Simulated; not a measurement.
# As4Si2, PBE with spin-orbit coupling: a self-consistent calculation at fixed positions

Program: an electronic-structure code (development build), plane waves with its own PAW datasets. The cell is a known structure type with other elements put in, at an estimated volume. It was generated, and needn't be a real material.

## Input

Lengths are in Å, energies in eV and positions fractional. Keys for the starting density, mixing and convergence are left out.

```yaml
crystal:
  lattice:
    - [1.57652, 2.730612, 0.0]
    - [-1.57652, 2.730612, 0.0]
    - [0.0, 0.0, 12.370506]
  atoms:
    - { symbol: As, position: [0.3333, 0.3334, 0.625] }
    - { symbol: As, position: [0.6666, 0.6667, 0.125] }
    - { symbol: As, position: [0.3333, 0.3334, 0.875] }
    - { symbol: As, position: [0.6667, 0.6667, 0.375] }
    - { symbol: Si, position: [0.3333, 0.3334, 0.25] }
    - { symbol: Si, position: [0.6666, 0.6667, 0.75] }
kpoints:
  mp_grid: { grid: [7, 7, 2], shift: [0.0, 0.0, 0.5] }
magnetization:
  noncollinear: true
  spin_orbit: true
scf:
  occupations: { method: fermi_dirac }
hamiltonian:
  pseudopotentials: { kind: paw_fr }
  xc: pbe
basis:
  ecutwfc: 420
```

## Result

- Free energy: -20693.0825 eV per cell, -3448.8471 eV per atom (its zero depends on the PAW datasets)
- Energy extrapolated to zero smearing: -20693.0261 eV per cell
- Valence electrons: 68
- k-points at the start of the run: 49
- Spin: spinor wavefunctions, with every site's spin moment under 0.01 μB

Electrons near each atom are the smooth valence density's integral over a sphere (radii in Å: As 1.40, Si 1.40). The spheres may overlap, only waves up to 11 Å⁻¹ are summed, and the values aren't ionic charges.

| Atom | Electrons |
|---|---|
| As 1 | 14.20 |
| As 2 | 14.20 |
| As 3 | 14.20 |
| As 4 | 14.20 |
| Si 5 | 3.98 |
| Si 6 | 3.98 |

Long-wave Fourier components of the smooth valence density, as its integral over the cell times exp(-iG·r), in electrons:

| h k l | d, Å | Re | Im |
|---|---|---|---|
| 0 0 2 | 6.185 | -5.90 | 0.00 |
| 0 0 4 | 3.093 | -38.5 | 0.00 |
| 0 1 0 | 2.731 | -19.7 | 0.01 |
| 1 0 0 | 2.731 | -19.7 | 0.00 |
| 1 1 0 | 2.731 | -19.7 | 0.00 |
| 0 1 1 | 2.666 | 21.4 | -0.01 |
| 0 1 -1 | 2.666 | -21.4 | 0.01 |
| 1 0 1 | 2.666 | 21.4 | 0.00 |
| 1 0 -1 | 2.666 | -21.4 | -0.01 |
| 1 1 1 | 2.666 | -21.4 | 0.00 |
| 1 1 -1 | 2.666 | 21.4 | -0.01 |
| 0 1 2 | 2.498 | 0.60 | 0.00 |
| 0 1 -2 | 2.498 | 0.60 | 0.00 |
| 1 0 2 | 2.498 | 0.60 | 0.00 |

This state isn't known to be the ground state.
